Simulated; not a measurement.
# Nb2I2, a composed functional: a self-consistent calculation at fixed positions

Program: an electronic-structure code (development build), plane waves with its own PAW datasets. The cell is a known structure type with other elements put in, at an estimated volume. It was generated, and needn't be a real material.

## Input

Lengths are in Å, energies in eV and positions fractional. Keys for the starting density, mixing and convergence are left out.

```yaml
crystal:
  lattice:
    - [4.27786523, 0.0, 0.0]
    - [-2.13893311, 3.70474152, 0.0]
    - [0.0, 0.0, 6.85008706]
  atoms:
    - { symbol: Nb, position: [0.66667, 0.33333, 0.0] }
    - { symbol: Nb, position: [0.33334, 0.66667, 0.5] }
    - { symbol: I, position: [0.66667, 0.33333, 0.382] }
    - { symbol: I, position: [0.33334, 0.66667, 0.882] }
kpoints:
  mp_grid: { grid: [5, 5, 3], shift: [0.0, 0.0, 0.0] }
magnetization:
  spin_polarized: false
scf:
  occupations: { method: fermi_dirac }
  lower_state_search: "off"
hamiltonian:
  pseudopotentials: { kind: paw }
  xc: { exchange: { rpbe: 0.47, rpw86: 0.53 }, correlation: vwn5 }
basis:
  ecutwfc: 420
```

## Result

- Free energy: -24452.4045 eV per cell, -6113.1011 eV per atom (its zero depends on the PAW datasets)
- Energy extrapolated to zero smearing: -24452.2879 eV per cell
- Valence electrons: 60
- k-points at the start of the run: 10
- Spin: not polarised

Electrons near each atom are the smooth valence density's integral over a sphere (radii in Å: Nb 1.40, I 1.40). The spheres may overlap, only waves up to 11 Å⁻¹ are summed, and the values aren't ionic charges.

| Atom | Electrons |
|---|---|
| Nb 1 | 11.65 |
| Nb 2 | 11.65 |
| I 3 | 15.51 |
| I 4 | 15.51 |

Long-wave Fourier components of the smooth valence density, as its integral over the cell times exp(-iG·r), in electrons:

| h k l | d, Å | Re | Im |
|---|---|---|---|
| 1 0 0 | 3.705 | -20.2 | 0.00 |
| 0 1 0 | 3.705 | -20.2 | 0.00 |
| 1 -1 0 | 3.705 | -20.2 | 0.00 |
| 0 0 2 | 3.425 | 17.7 | 22.3 |
| 1 0 1 | 3.259 | 12.7 | -0.82 |
| 1 0 -1 | 3.259 | -12.7 | -0.82 |
| 1 -1 1 | 3.259 | -12.7 | 0.82 |
| 1 -1 -1 | 3.259 | 12.7 | 0.82 |
| 0 1 1 | 3.259 | -12.7 | 0.82 |
| 0 1 -1 | 3.259 | 12.7 | 0.82 |
| 1 0 2 | 2.515 | -6.32 | -8.48 |
| 1 0 -2 | 2.515 | -6.32 | 8.48 |
| 0 1 2 | 2.515 | -6.32 | -8.48 |
| 0 1 -2 | 2.515 | -6.32 | 8.48 |

This state isn't known to be the ground state.
